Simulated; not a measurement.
# Cr2Ta2N2, PBEsol +U: a self-consistent calculation at fixed positions

Program: an electronic-structure code (development build), plane waves with its own PAW datasets. The cell is a known structure type with other elements put in, then strained and with its atoms displaced. It was generated, and needn't be a real material.

## Input

Lengths are in Å, energies in eV and positions fractional. Keys for the starting density, mixing and convergence are left out.

```yaml
crystal:
  lattice:
    - [3.057746, -0.017341, 0.017934]
    - [-0.017341, 3.054265, 0.089859]
    - [0.045403, 0.227491, 7.324348]
  atoms:
    - { symbol: Cr, position: [0.998444, 0.476978, 0.897595] }
    - { symbol: Cr, position: [0.502396, 0.988705, 0.099962] }
    - { symbol: Ta, position: [0.015264, 0.488588, 0.328157] }
    - { symbol: Ta, position: [0.498697, 0.006478, 0.66288] }
    - { symbol: "N", position: [0.981106, 0.512882, 0.616163] }
    - { symbol: "N", position: [0.468108, 0.990983, 0.395877] }
kpoints:
  mp_grid: { grid: [6, 6, 3], shift: [0.5, 0.5, 0.0] }
magnetization:
  spin_polarized: true
scf:
  occupations: { method: fermi_dirac }
hamiltonian:
  pseudopotentials: { kind: paw }
  xc: pbesol
  hubbard:
    projectors: all-electron-ortho-atomic
    sites: [{ species: Cr, l: d, u_eff: 4.92 }]
    double_counting: amf
basis:
  ecutwfc: 420
```

## Result

- Free energy: -27074.2901 eV per cell, -4512.3817 eV per atom (its zero depends on the PAW datasets)
- Energy extrapolated to zero smearing: -27074.2755 eV per cell
- Valence electrons: 64
- k-points at the start of the run: 54
- Spin: collinear
- Total spin moment of the cell: about 0.0 μB

Electrons near each atom are the smooth valence density's integral over a sphere (radii in Å: Cr 1.40, Ta 1.40, N 1.02). The spheres may overlap, only waves up to 11 Å⁻¹ are summed, and the values aren't ionic charges. The spin moments are the program's own, from other spheres that don't overlap.

| Atom | Electrons | Spin moment, μB |
|---|---|---|
| Cr 1 | 13.71 | 0.01 |
| Cr 2 | 13.67 | -0.01 |
| Ta 3 | 11.66 | 0.00 |
| Ta 4 | 11.82 | 0.00 |
| N 5 | 5.16 | 0.00 |
| N 6 | 5.18 | 0.00 |

Long-wave Fourier components of the smooth valence density, as its integral over the cell times exp(-iG·r), in electrons:

| h k l | d, Å | Re | Im |
|---|---|---|---|
| 0 0 1 | 7.314 | 2.44 | 0.12 |
| 0 0 2 | 3.657 | -0.51 | -0.49 |
| 1 0 0 | 3.057 | 0.01 | -0.77 |
| 0 1 0 | 3.050 | 0.09 | -0.96 |
| 0 1 1 | 2.877 | 0.60 | -4.59 |
| 1 0 1 | 2.834 | -0.75 | 4.84 |
| 1 0 -1 | 2.808 | 1.48 | -3.42 |
| 0 1 -1 | 2.756 | -1.23 | 3.61 |
| 0 0 3 | 2.438 | 6.97 | 0.43 |
| 0 1 2 | 2.415 | 2.99 | -17.8 |
| 1 0 2 | 2.360 | 0.20 | 17.9 |
| 1 0 -2 | 2.331 | -2.27 | -17.2 |
| 0 1 -2 | 2.276 | -0.67 | 17.0 |
| 1 -1 0 | 2.172 | -26.9 | 1.23 |

This state isn't known to be the ground state.
